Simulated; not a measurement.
# Hf3LuB8, PBE: a self-consistent calculation at fixed positions

Program: an electronic-structure code (development build), plane waves with its own PAW datasets. The cell is a crystal's, with a point defect. It was generated, and needn't be a real material.

## Input

Lengths are in Å, energies in eV and positions fractional. Keys for the starting density, mixing and convergence are left out.

```yaml
crystal:
  lattice:
    - [3.142645, -0.005025, -3.512703]
    - [-3.141596, 5.506991, 0.008801]
    - [3.147399, 0.008982, 3.516993]
  atoms:
    - { symbol: Hf, position: [0.014778, 0.000971, 0.003134] }
    - { symbol: Lu, position: [0.001516, 0.497982, 0.00322] }
    - { symbol: Hf, position: [0.503786, 0.00404, 0.503361] }
    - { symbol: Hf, position: [0.486354, 0.501042, 0.484613] }
    - { symbol: B, position: [0.416849, 0.330218, 0.916681] }
    - { symbol: B, position: [0.406043, 0.841841, 0.917501] }
    - { symbol: B, position: [0.927826, 0.327746, 0.416045] }
    - { symbol: B, position: [0.922386, 0.837579, 0.416865] }
    - { symbol: B, position: [0.081835, 0.1682, 0.572511] }
    - { symbol: B, position: [0.084747, 0.666606, 0.580612] }
    - { symbol: B, position: [0.57854, 0.171119, 0.08027] }
    - { symbol: B, position: [0.587009, 0.66747, 0.06994] }
kpoints:
  mp_grid: { grid: [4, 3, 4], shift: [0.5, 0.0, 0.5] }
magnetization:
  spin_polarized: false
scf:
  occupations: { method: fermi_dirac }
  lower_state_search: "off"
hamiltonian:
  pseudopotentials: { kind: paw }
  xc: pbe
basis:
  ecutwfc: 420
```

## Result

- Free energy: -63154.7359 eV per cell, -5262.8947 eV per atom (its zero depends on the PAW datasets)
- Energy extrapolated to zero smearing: -63154.7110 eV per cell
- Valence electrons: 127
- k-points at the start of the run: 24
- Spin: not polarised

Electrons near each atom are the smooth valence density's integral over a sphere (radii in Å: Hf 1.40, Lu 1.40, B 1.15). The spheres may overlap, only waves up to 11 Å⁻¹ are summed, and the values aren't ionic charges.

| Atom | Electrons |
|---|---|
| Hf 1 | 24.35 |
| Lu 2 | 23.45 |
| Hf 3 | 24.31 |
| Hf 4 | 24.31 |
| B 5 | 3.27 |
| B 6 | 3.26 |
| B 7 | 3.28 |
| B 8 | 3.23 |
| B 9 | 3.32 |
| B 10 | 3.24 |
| B 11 | 3.29 |
| B 12 | 3.16 |

Long-wave Fourier components of the smooth valence density, as its integral over the cell times exp(-iG·r), in electrons:

| h k l | d, Å | Re | Im |
|---|---|---|---|
| 0 1 0 | 5.509 | 0.89 | -1.05 |
| 0 0 1 | 4.321 | -0.40 | -2.41 |
| 1 -1 0 | 4.314 | 0.38 | 0.35 |
| 0 1 -1 | 4.310 | 0.55 | -2.31 |
| 1 0 0 | 4.308 | -0.35 | -3.80 |
| 1 0 -1 | 3.515 | 62.4 | -1.08 |
| 1 -1 1 | 3.145 | 0.45 | -5.43 |
| 1 -1 -1 | 2.969 | -0.05 | -0.96 |
| 1 1 -1 | 2.958 | 0.01 | -1.96 |
| 0 1 1 | 2.897 | -0.10 | 2.00 |
| 1 -2 0 | 2.893 | -0.38 | -4.10 |
| 1 1 0 | 2.888 | 0.00 | 0.44 |
| 0 2 -1 | 2.887 | 0.00 | 3.27 |
| 0 2 0 | 2.755 | 60.3 | -0.75 |

This state isn't known to be the ground state.
